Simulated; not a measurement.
# O6Cr2, r2SCAN with spin-orbit coupling: a self-consistent calculation at fixed positions

Program: an electronic-structure code (development build), plane waves with its own PAW datasets. The cell is strained, with displaced atoms. It was generated, and needn't be a real material.

## Input

Lengths are in Å, energies in eV and positions fractional. Keys for the starting density, mixing and convergence are left out.

```yaml
crystal:
  lattice:
    - [2.49572345, 4.45547076, -0.00507897]
    - [2.43476107, -4.42135263, 0.05728725]
    - [-0.06260852, 0.04185686, -5.92706005]
  atoms:
    - { symbol: O, position: [0.14428382, 0.45748391, 0.75348227] }
    - { symbol: O, position: [0.4549887, 0.1373252, 0.25103233] }
    - { symbol: Cr, position: [0.90357963, 0.10337302, 0.75090464], spin: 3, spin_axis: [-0.01056, 0.00706, -0.99992] }
    - { symbol: Cr, position: [0.09800267, 0.89933691, 0.25226199], spin: 3, spin_axis: [-0.01056, 0.00706, -0.99992] }
    - { symbol: O, position: [0.88273153, 0.88339848, 0.00280174] }
    - { symbol: O, position: [0.88338012, 0.88577844, 0.49909253] }
    - { symbol: O, position: [0.65848178, 0.20671309, 0.75080189] }
    - { symbol: O, position: [0.2090343, 0.65069019, 0.25159904] }
kpoints:
  mp_grid: { grid: [4, 4, 3], shift: [0.0, 0.5, 0.0] }
magnetization:
  noncollinear: true
  spin_orbit: true
scf:
  occupations: { method: fermi_dirac }
hamiltonian:
  pseudopotentials: { kind: paw_fr }
  xc: r2scan
basis:
  ecutwfc: 500
```

## Result

- Free energy: -10169.2619 eV per cell, -1271.1577 eV per atom (its zero depends on the PAW datasets)
- Energy extrapolated to zero smearing: -10169.2612 eV per cell
- Valence electrons: 64
- k-points at the start of the run: 48
- Spin: spinor wavefunctions, with every site's spin moment under 0.01 μB

Electrons near each atom are the smooth valence density's integral over a sphere (radii in Å: O 0.95, Cr 1.40). The spheres may overlap, only waves up to 11 Å⁻¹ are summed, and the values aren't ionic charges.

| Atom | Electrons |
|---|---|
| O 1 | 5.71 |
| O 2 | 5.68 |
| Cr 3 | 16.26 |
| Cr 4 | 16.04 |
| O 5 | 5.66 |
| O 6 | 5.70 |
| O 7 | 5.65 |
| O 8 | 5.60 |

Long-wave Fourier components of the smooth valence density, as the integral over the cell of the density times exp(-iG·r), in electrons:

| h k l | d, Å | Re | Im |
|---|---|---|---|
| 0 0 1 | 5.926 | -0.04 | -0.15 |
| 1 -1 0 | 4.438 | 3.34 | 0.51 |
| 1 0 0 | 4.335 | 22.3 | 0.73 |
| 0 1 0 | 4.284 | 21.9 | 0.70 |
| 1 -1 1 | 3.577 | -24.8 | 0.08 |
| 1 -1 -1 | 3.528 | 24.6 | 0.39 |
| 1 0 -1 | 3.518 | 17.6 | -3.61 |
| 0 1 -1 | 3.514 | -18.4 | 3.73 |
| 1 0 1 | 3.479 | -17.6 | 3.83 |
| 0 1 1 | 3.430 | 17.7 | -3.94 |
| 0 0 2 | 2.963 | -26.7 | 0.63 |
| 2 -1 0 | 2.553 | 6.74 | 13.9 |
| 1 -2 0 | 2.521 | 6.03 | -14.1 |
| 1 -1 2 | 2.481 | 13.1 | -0.42 |

This state isn't known to be the ground state.
